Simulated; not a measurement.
# GdF2, a composed functional: a self-consistent calculation at fixed positions

Program: an electronic-structure code (development build), plane waves with its own PAW datasets. The system is an isolated atom, molecule or cluster in a periodic box.

## Input

Lengths are in Å, energies in eV and positions fractional. Keys for the starting density, mixing and convergence are left out.

```yaml
crystal:
  lattice:
    - [12.615381, 0.0, 0.0]
    - [0.0, 11.078063, 0.0]
    - [0.0, 0.0, 10.7555]
  atoms:
    - { symbol: Gd, position: [0.442130952, 0.572323956, 0.433028337] }
    - { symbol: F, position: [0.369187128, 0.42041974, 0.566971663] }
    - { symbol: F, position: [0.630812872, 0.57958026, 0.450104566] }
kpoints:
  mp_grid: { grid: [1, 1, 1], shift: [0.0, 0.0, 0.0] }
magnetization:
  spin_polarized: false
scf:
  occupations: { method: gaussian, width: 0.1015 }
  lower_state_search: "off"
hamiltonian:
  pseudopotentials: { kind: paw }
  xc: { exchange: { b88: 0.1, slater: 0.9 }, correlation: pbe }
basis:
  ecutwfc: 420
```

## Result

- Free energy: -10649.4377 eV per cell, -3549.8126 eV per atom (its zero depends on the PAW datasets)
- Energy extrapolated to zero smearing: -10649.2407 eV per cell
- Valence electrons: 32
- k-points at the start of the run: 1
- Spin: not polarised

Electrons near each atom are the smooth valence density's integral over a sphere (radii in Å: Gd 1.40, F 0.96). The spheres may overlap, only waves up to 11 Å⁻¹ are summed, and the values aren't ionic charges.

| Atom | Electrons |
|---|---|
| Gd 1 | 15.81 |
| F 2 | 6.59 |
| F 3 | 6.59 |

Long-wave Fourier components of the smooth valence density, as its integral over the cell times exp(-iG·r), in electrons:

| h k l | d, Å | Re | Im |
|---|---|---|---|
| 1 0 0 | 12.615 | -25.4 | -5.78 |
| 0 1 0 | 11.078 | -27.6 | 7.09 |
| 0 0 1 | 10.755 | -28.6 | -5.85 |
| 1 1 0 | 8.324 | 19.2 | -1.41 |
| 1 -1 0 | 8.324 | 24.6 | 11.5 |
| 1 0 1 | 8.185 | 24.2 | 10.4 |
| 1 0 -1 | 8.185 | 21.1 | -0.60 |
| 0 1 1 | 7.717 | 29.9 | -1.29 |
| 0 1 -1 | 7.717 | 19.3 | -11.4 |
| 1 1 1 | 6.583 | -22.5 | -4.48 |
| 1 1 -1 | 6.583 | -11.5 | 7.43 |
| 1 -1 1 | 6.583 | -19.1 | -13.6 |
| 1 -1 -1 | 6.583 | -24.9 | -6.48 |
| 2 0 0 | 6.308 | 10.2 | 9.91 |

This state isn't known to be the ground state.
